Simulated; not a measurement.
# Na4H8, a composed functional: a self-consistent calculation at fixed positions

Program: an electronic-structure code (development build), plane waves with its own PAW datasets. The cell is a known structure type with other elements put in, at an estimated volume. It was generated, and needn't be a real material.

## Input

Lengths are in Å, energies in eV and positions fractional. Keys for the starting density, mixing and convergence are left out.

```yaml
crystal:
  lattice:
    - [5.741713, 0.0, 0.0]
    - [0.0, 3.493435, 0.0]
    - [0.0, 0.0, 6.622434]
  atoms:
    - { symbol: Na, position: [0.26, 0.25, 0.3873] }
    - { symbol: Na, position: [0.24, 0.75, 0.8873] }
    - { symbol: Na, position: [0.76, 0.25, 0.1127] }
    - { symbol: Na, position: [0.74, 0.75, 0.6127] }
    - { symbol: H, position: [0.0284, 0.25, 0.6785] }
    - { symbol: H, position: [0.4716, 0.75, 0.1785] }
    - { symbol: H, position: [0.5284, 0.25, 0.8215] }
    - { symbol: H, position: [0.9716, 0.75, 0.3215] }
    - { symbol: H, position: [0.1444, 0.25, 0.0721] }
    - { symbol: H, position: [0.3556, 0.75, 0.5721] }
    - { symbol: H, position: [0.6444, 0.25, 0.4279] }
    - { symbol: H, position: [0.8556, 0.75, 0.9279] }
kpoints:
  mp_grid: { grid: [3, 5, 3], shift: [0.5, 0.5, 0.5] }
magnetization:
  spin_polarized: false
scf:
  occupations: { method: fermi_dirac, width: 0.0505 }
  lower_state_search: "off"
hamiltonian:
  pseudopotentials: { kind: paw }
  xc: { exchange: slater, correlation: vwn5 }
basis:
  ecutwfc: 420
```

## Result

- Free energy: -5985.3379 eV per cell, -498.7782 eV per atom (its zero depends on the PAW datasets)
- Energy extrapolated to zero smearing: -5985.3021 eV per cell
- Valence electrons: 44
- k-points at the start of the run: 12
- Spin: not polarised

Electrons near each atom are the smooth valence density's integral over a sphere (radii in Å: Na 1.40, H 0.66). The spheres may overlap, only waves up to 11 Å⁻¹ are summed, and the values aren't ionic charges.

| Atom | Electrons |
|---|---|
| Na 1 | 8.38 |
| Na 2 | 8.38 |
| Na 3 | 8.38 |
| Na 4 | 8.38 |
| H 5 | 0.50 |
| H 6 | 0.50 |
| H 7 | 0.50 |
| H 8 | 0.50 |
| H 9 | 0.53 |
| H 10 | 0.53 |
| H 11 | 0.53 |
| H 12 | 0.53 |

Long-wave Fourier components of the smooth valence density, as its integral over the cell times exp(-iG·r), in electrons:

| h k l | d, Å | Re | Im |
|---|---|---|---|
| 1 0 1 | 4.338 | 1.90 | 0.00 |
| 1 0 -1 | 4.338 | 1.90 | 0.00 |
| 0 0 2 | 3.311 | 4.29 | 0.00 |
| 0 1 1 | 3.090 | -16.3 | 0.00 |
| 0 1 -1 | 3.090 | 16.3 | 0.00 |
| 2 0 0 | 2.871 | -24.2 | 0.00 |
| 1 0 2 | 2.868 | 23.8 | 0.00 |
| 1 0 -2 | 2.868 | -23.8 | 0.00 |
| 1 1 1 | 2.721 | 17.8 | 0.00 |
| 1 1 -1 | 2.721 | 17.8 | 0.00 |
| 1 -1 1 | 2.721 | -17.8 | 0.00 |
| 1 -1 -1 | 2.721 | -17.8 | 0.00 |
| 2 0 1 | 2.634 | 1.74 | 0.00 |
| 2 0 -1 | 2.634 | -1.74 | 0.00 |

This state isn't known to be the ground state.
